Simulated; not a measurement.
# C4Pr8, r2SCAN: a self-consistent calculation at fixed positions

Program: an electronic-structure code (development build), plane waves with its own PAW datasets. The cell is a known structure type with other elements put in, at an estimated volume. It was generated, and needn't be a real material.

## Input

Lengths are in Å, energies in eV and positions fractional. Keys for the starting density, mixing and convergence are left out.

```yaml
crystal:
  lattice:
    - [5.782553, 0.0, 0.0]
    - [0.0, 7.357948, 0.0]
    - [0.0, 0.0, 6.362641]
  atoms:
    - { symbol: C, position: [0.0, 0.375, 0.25] }
    - { symbol: C, position: [0.5, 0.125, 0.75] }
    - { symbol: C, position: [0.0, 0.625, 0.75] }
    - { symbol: C, position: [0.5, 0.875, 0.25] }
    - { symbol: Pr, position: [0.245, 0.125, 0.083] }
    - { symbol: Pr, position: [0.255, 0.375, 0.583] }
    - { symbol: Pr, position: [0.745, 0.375, 0.917] }
    - { symbol: Pr, position: [0.755, 0.125, 0.417] }
    - { symbol: Pr, position: [0.755, 0.875, 0.917] }
    - { symbol: Pr, position: [0.745, 0.625, 0.417] }
    - { symbol: Pr, position: [0.255, 0.625, 0.083] }
    - { symbol: Pr, position: [0.245, 0.875, 0.583] }
kpoints:
  mp_grid: { grid: [3, 3, 3], shift: [0.5, 0.5, 0.5] }
magnetization:
  spin_polarized: false
scf:
  occupations: { method: fermi_dirac }
  lower_state_search: standard
hamiltonian:
  pseudopotentials: { kind: paw }
  xc: r2scan
basis:
  ecutwfc: 500
```

## Result

- Free energy: -56588.4080 eV per cell, -4715.7007 eV per atom (its zero depends on the PAW datasets)
- Energy extrapolated to zero smearing: -56587.4734 eV per cell
- Valence electrons: 120
- k-points at the start of the run: 8
- Spin: not polarised

Electrons near each atom are the smooth valence density's integral over a sphere (radii in Å: C 1.06, Pr 1.40). The spheres may overlap, only waves up to 11 Å⁻¹ are summed, and the values aren't ionic charges.

| Atom | Electrons |
|---|---|
| C 1 | 3.65 |
| C 2 | 3.65 |
| C 3 | 3.65 |
| C 4 | 3.65 |
| Pr 5 | 10.49 |
| Pr 6 | 10.49 |
| Pr 7 | 10.49 |
| Pr 8 | 10.49 |
| Pr 9 | 10.49 |
| Pr 10 | 10.49 |
| Pr 11 | 10.49 |
| Pr 12 | 10.49 |

Long-wave Fourier components of the smooth valence density, as its integral over the cell times exp(-iG·r), in electrons:

| h k l | d, Å | Re | Im |
|---|---|---|---|
| 1 1 0 | 4.546 | -7.95 | 0.00 |
| 1 -1 0 | 4.546 | -7.95 | 0.00 |
| 1 1 1 | 3.699 | -9.09 | 0.00 |
| 1 1 -1 | 3.699 | 9.09 | 0.00 |
| 1 -1 1 | 3.699 | 9.09 | 0.00 |
| 1 -1 -1 | 3.699 | -9.09 | 0.00 |
| 0 2 1 | 3.185 | -13.3 | 0.00 |
| 0 2 -1 | 3.185 | 13.3 | 0.00 |
| 0 0 2 | 3.181 | 13.6 | 0.00 |
| 2 0 0 | 2.891 | -32.4 | 0.00 |
| 1 2 1 | 2.790 | -34.5 | 0.00 |
| 1 2 -1 | 2.790 | -34.5 | 0.00 |
| 1 -2 1 | 2.790 | 34.5 | 0.00 |
| 1 -2 -1 | 2.790 | 34.5 | 0.00 |

This state isn't known to be the ground state.
